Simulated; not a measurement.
# Rh2OsC6N6, a composed functional: a self-consistent calculation at fixed positions

Program: an electronic-structure code (development build), plane waves with its own PAW datasets. The cell is a known structure type with other elements put in, then strained and with its atoms displaced. It was generated, and needn't be a real material.

## Input

Lengths are in Å, energies in eV and positions fractional. Keys for the starting density, mixing and convergence are left out.

```yaml
crystal:
  lattice:
    - [0.10238, 4.953674, 5.031642]
    - [5.195014, -0.064646, 5.198669]
    - [5.136633, 5.06232, -0.006266]
  atoms:
    - { symbol: Rh, position: [0.496975, 0.496392, 0.501297] }
    - { symbol: Rh, position: [0.245998, 0.249299, 0.251804] }
    - { symbol: Os, position: [0.994326, 0.007327, 0.002162] }
    - { symbol: C, position: [0.811581, 0.1946, 0.181921] }
    - { symbol: C, position: [0.815502, 0.191393, 0.810277] }
    - { symbol: C, position: [0.193117, 0.810456, 0.809271] }
    - { symbol: C, position: [0.200861, 0.811268, 0.183196] }
    - { symbol: C, position: [0.808949, 0.806394, 0.19587] }
    - { symbol: C, position: [0.192245, 0.182631, 0.813574] }
    - { symbol: "N", position: [0.695022, 0.30723, 0.306811] }
    - { symbol: "N", position: [0.686566, 0.312517, 0.687868] }
    - { symbol: "N", position: [0.305835, 0.688657, 0.696081] }
    - { symbol: "N", position: [0.317967, 0.690875, 0.305093] }
    - { symbol: "N", position: [0.69632, 0.684145, 0.309905] }
    - { symbol: "N", position: [0.311043, 0.312219, 0.685592] }
kpoints:
  mp_grid: { grid: [3, 3, 3], shift: [0.0, 0.0, 0.0] }
magnetization:
  spin_polarized: false
scf:
  occupations: { method: fermi_dirac }
  lower_state_search: "off"
hamiltonian:
  pseudopotentials: { kind: paw }
  xc: { exchange: r2scan, correlation: pbesol }
basis:
  ecutwfc: 500
```

## Result

- Free energy: -28076.7273 eV per cell, -1871.7818 eV per atom (its zero depends on the PAW datasets)
- Energy extrapolated to zero smearing: -28076.5412 eV per cell
- Valence electrons: 104
- k-points at the start of the run: 14
- Spin: not polarised

Electrons near each atom are the smooth valence density's integral over a sphere (radii in Å: Rh 1.40, Os 1.40, C 1.06, N 1.02). The spheres may overlap, only waves up to 11 Å⁻¹ are summed, and the values aren't ionic charges.

| Atom | Electrons |
|---|---|
| Rh 1 | 17.35 |
| Rh 2 | 15.55 |
| Os 3 | 16.34 |
| C 4 | 4.63 |
| C 5 | 4.46 |
| C 6 | 4.55 |
| C 7 | 4.59 |
| C 8 | 4.56 |
| C 9 | 4.38 |
| N 10 | 5.34 |
| N 11 | 5.28 |
| N 12 | 5.34 |
| N 13 | 5.41 |
| N 14 | 5.34 |
| N 15 | 5.26 |

Long-wave Fourier components of the smooth valence density, as its integral over the cell times exp(-iG·r), in electrons:

| h k l | d, Å | Re | Im |
|---|---|---|---|
| 0 1 0 | 5.988 | -3.73 | -15.7 |
| 0 0 1 | 5.900 | -3.29 | -14.8 |
| 1 1 1 | 5.887 | -3.75 | 13.7 |
| 1 0 0 | 5.733 | -3.32 | -14.4 |
| 1 1 0 | 5.114 | 32.2 | -0.73 |
| 0 1 1 | 5.113 | 32.0 | -0.13 |
| 1 0 1 | 5.038 | 32.2 | 0.02 |
| 1 2 1 | 3.674 | 29.3 | -0.38 |
| 0 1 -1 | 3.652 | 29.4 | 0.22 |
| 1 1 2 | 3.606 | 28.9 | -0.12 |
| 1 -1 0 | 3.572 | 28.5 | 0.90 |
| 1 0 -1 | 3.560 | 28.2 | 0.88 |
| 2 1 1 | 3.529 | 28.6 | 1.71 |
| 1 2 0 | 3.134 | -1.16 | 9.46 |

This state isn't known to be the ground state.
